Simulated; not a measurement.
# VKF3, HSE06: a self-consistent calculation at fixed positions

Program: an electronic-structure code (development build), plane waves with its own PAW datasets. The cell is a known structure type with other elements put in, at an estimated volume. It was generated, and needn't be a real material.

## Input

Lengths are in Å, energies in eV and positions fractional. Keys for the starting density, mixing and convergence are left out.

```yaml
crystal:
  lattice:
    - [4.194591, 0.0, 0.0]
    - [0.0, 4.194591, 0.0]
    - [0.0, 0.0, 4.194591]
  atoms:
    - { symbol: V, position: [0.0, 0.0, 0.0], spin: 2.0 }
    - { symbol: K, position: [0.5, 0.5, 0.5] }
    - { symbol: F, position: [0.5, 0.0, 0.0] }
    - { symbol: F, position: [0.0, 0.5, 0.0] }
    - { symbol: F, position: [0.0, 0.0, 0.5] }
kpoints:
  mp_grid: { grid: [4, 4, 4], shift: [0, 0, 0] }
magnetization:
  spin_polarized: true
scf:
  occupations: { method: fermi_dirac, width: 0.1177 }
hamiltonian:
  pseudopotentials: { kind: paw }
  xc: hse06
basis:
  ecutwfc: 420
```

## Result

- Free energy: -6880.9688 eV per cell, -1376.1938 eV per atom (its zero depends on the PAW datasets)
- Energy extrapolated to zero smearing: -6880.9688 eV per cell
- Valence electrons: 43
- k-points at the start of the run: 10
- Spin: collinear
- Total spin moment of the cell: about 3.0 μB

Electrons near each atom are the smooth valence density's integral over a sphere (radii in Å: V 1.40, K 1.40, F 0.96). The spheres may overlap, only waves up to 11 Å⁻¹ are summed, and the values aren't ionic charges. The spin moments are the program's own, from other spheres that don't overlap.

| Atom | Electrons | Spin moment, μB |
|---|---|---|
| V 1 | 12.18 | 2.30 |
| K 2 | 7.81 | 0.00 |
| F 3 | 6.77 | 0.03 |
| F 4 | 6.77 | 0.03 |
| F 5 | 6.77 | 0.03 |

Long-wave Fourier components of the smooth valence density, as its integral over the cell times exp(-iG·r), in electrons:

| h k l | d, Å | Re | Im |
|---|---|---|---|
| 0 0 1 | 4.195 | 9.90 | 0.00 |
| 0 1 0 | 4.195 | 9.90 | 0.00 |
| 1 0 0 | 4.195 | 9.90 | 0.00 |
| 0 1 1 | 2.966 | 7.79 | 0.00 |
| 0 1 -1 | 2.966 | 7.79 | 0.00 |
| 1 0 1 | 2.966 | 7.79 | 0.00 |
| 1 0 -1 | 2.966 | 7.79 | 0.00 |
| 1 1 0 | 2.966 | 7.79 | 0.00 |
| 1 -1 0 | 2.966 | 7.79 | 0.00 |
| 1 1 1 | 2.422 | -11.3 | 0.00 |
| 1 1 -1 | 2.422 | -11.3 | 0.00 |
| 1 -1 1 | 2.422 | -11.3 | 0.00 |
| 1 -1 -1 | 2.422 | -11.3 | 0.00 |
| 0 0 2 | 2.097 | 22.0 | 0.00 |

This state isn't known to be the ground state. A hybrid can settle in a wrong state on a partly filled d or f shell, so these values are doubtful.
